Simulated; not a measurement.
# Se2, a composed functional: a self-consistent calculation at fixed positions

Program: an electronic-structure code (development build), plane waves with its own PAW datasets. The system is an isolated atom, molecule or cluster in a periodic box.

## Input

Lengths are in Å, energies in eV and positions fractional. Keys for the starting density, mixing and convergence are left out.

```yaml
crystal:
  lattice:
    - [12.241058, 0.0, 0.0]
    - [0.0, 11.860903, 0.0]
    - [0.0, 0.0, 11.721714]
  atoms:
    - { symbol: Se, position: [0.237295, 0.483244, 0.754506] }
    - { symbol: Se, position: [0.028425, 0.479325, 0.749061] }
kpoints:
  mp_grid: { grid: [1, 1, 1], shift: [0.0, 0.0, 0.0] }
magnetization:
  spin_polarized: false
scf:
  occupations: { method: gaussian, width: 0.1021 }
  lower_state_search: "off"
hamiltonian:
  pseudopotentials: { kind: paw }
  xc: { exchange: rpw86, correlation: none }
basis:
  ecutwfc: 420
```

## Result

- Free energy: -10913.8704 eV per cell, -5456.9352 eV per atom (its zero depends on the PAW datasets)
- Energy extrapolated to zero smearing: -10913.8128 eV per cell
- Valence electrons: 32
- k-points at the start of the run: 1
- Spin: not polarised

Electrons near each atom are the smooth valence density's integral over a sphere (radii in Å: Se 1.40). The spheres may overlap, only waves up to 11 Å⁻¹ are summed, and the values aren't ionic charges.

| Atom | Electrons |
|---|---|
| Se 1 | 14.52 |
| Se 2 | 14.52 |

Long-wave Fourier components of the smooth valence density, as its integral over the cell times exp(-iG·r), in electrons:

| h k l | d, Å | Re | Im |
|---|---|---|---|
| 1 0 0 | 12.241 | 16.6 | -18.3 |
| 0 1 0 | 11.861 | -30.7 | -3.63 |
| 0 0 1 | 11.722 | 0.35 | 30.9 |
| 1 1 0 | 8.518 | -17.8 | 15.6 |
| 1 -1 0 | 8.518 | -14.0 | 19.7 |
| 1 0 1 | 8.466 | 17.7 | 15.6 |
| 1 0 -1 | 8.466 | -17.8 | -16.4 |
| 0 1 1 | 8.337 | 3.18 | -29.8 |
| 0 1 -1 | 8.337 | -3.85 | 29.7 |
| 1 1 1 | 6.891 | -15.1 | -16.9 |
| 1 1 -1 | 6.891 | 15.1 | 17.7 |
| 1 -1 1 | 6.891 | -19.0 | -13.2 |
| 1 -1 -1 | 6.891 | 19.1 | 13.9 |
| 2 0 0 | 6.120 | -0.73 | -7.38 |

This state isn't known to be the ground state.
